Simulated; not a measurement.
# BaP2Ni2, r2SCAN +U with spin-orbit coupling: a self-consistent calculation at fixed positions

Program: an electronic-structure code (development build), plane waves with its own PAW datasets. The cell is a known structure type with other elements put in, at an estimated volume. It was generated, and needn't be a real material.

## Input

Lengths are in Å, energies in eV and positions fractional. Keys for the starting density, mixing and convergence are left out.

```yaml
crystal:
  lattice:
    - [0.0, 3.947066, 0.0]
    - [3.947066, 0.0, 0.0]
    - [1.973533, 1.973533, -6.385017]
  atoms:
    - { symbol: Ba, position: [0.0, 0.0, 0.0] }
    - { symbol: P, position: [0.357, 0.357, 0.286] }
    - { symbol: P, position: [0.643, 0.643, 0.714] }
    - { symbol: Ni, position: [0.75, 0.25, 0.5], spin: 2, spin_axis: [0.1517, 0.8825, 0.44518] }
    - { symbol: Ni, position: [0.25, 0.75, 0.5], spin: 2, spin_axis: [0.1517, 0.8825, 0.44518] }
kpoints:
  mp_grid: { grid: [5, 5, 3], shift: [0.0, 0.0, 0.0] }
magnetization:
  noncollinear: true
  spin_orbit: true
scf:
  occupations: { method: fermi_dirac, width: 0.0511 }
hamiltonian:
  pseudopotentials: { kind: paw_fr }
  xc: r2scan
  hubbard:
    projectors: all-electron-ortho-atomic
    sites: [{ species: Ni, l: d, u_eff: 4.12 }]
basis:
  ecutwfc: 500
```

## Result

- Free energy: -19156.6999 eV per cell, -3831.3400 eV per atom (its zero depends on the PAW datasets)
- Energy extrapolated to zero smearing: -19156.6897 eV per cell
- Valence electrons: 56
- k-points at the start of the run: 75 (the crystal's symmetry wasn't imposed)
- Spin: spinor wavefunctions
- Total spin moment of the cell: about (0.3, 1.8, 0.9) μB

Electrons near each atom are the smooth valence density's integral over a sphere (radii in Å: Ba 1.40, P 1.39, Ni 1.38). The spheres may overlap, only waves up to 11 Å⁻¹ are summed, and the values aren't ionic charges. The spin moments are the program's own, under a smooth weight round each atom that overlaps its neighbours', so an atom can show some of a neighbour's spin and they needn't add up to the total.

| Atom | Electrons | Spin moment (x, y, z), μB |
|---|---|---|
| Ba 1 | 7.43 | 0.00, 0.01, 0.01 |
| P 2 | 4.59 | 0.00, 0.01, 0.01 |
| P 3 | 4.59 | 0.00, 0.01, 0.01 |
| Ni 4 | 17.57 | 0.14, 0.82, 0.41 |
| Ni 5 | 17.57 | 0.14, 0.82, 0.41 |

Eigenvalues of the Hubbard occupation matrices (spin and orbital together):

- Ni 4 3d: 0.14 0.86 0.95 0.95 0.95 0.96 0.96 0.97 0.98 0.99
- Ni 5 3d: 0.14 0.87 0.95 0.95 0.95 0.96 0.96 0.97 0.98 0.99

Long-wave Fourier components of the smooth valence density, as its integral over the cell times exp(-iG·r), in electrons:

| h k l | d, Å | Re | Im |
|---|---|---|---|
| 0 0 1 | 6.385 | -27.8 | 0.00 |
| 0 1 0 | 3.771 | 1.46 | 0.01 |
| 0 1 1 | 3.771 | 1.46 | 0.01 |
| 1 0 0 | 3.771 | 1.46 | -0.01 |
| 1 0 1 | 3.771 | 1.46 | -0.01 |
| 0 0 2 | 3.192 | 28.0 | 0.00 |
| 0 1 2 | 2.894 | 6.07 | -0.04 |
| 0 1 -1 | 2.894 | 6.06 | -0.04 |
| 1 0 2 | 2.894 | 6.07 | 0.04 |
| 1 0 -1 | 2.894 | 6.06 | 0.04 |
| 1 1 1 | 2.791 | -20.3 | 0.00 |
| 1 -1 0 | 2.791 | -20.2 | 0.03 |
| 1 1 0 | 2.557 | 27.0 | 0.00 |
| 1 1 2 | 2.557 | 27.0 | 0.00 |

This state isn't known to be the ground state.
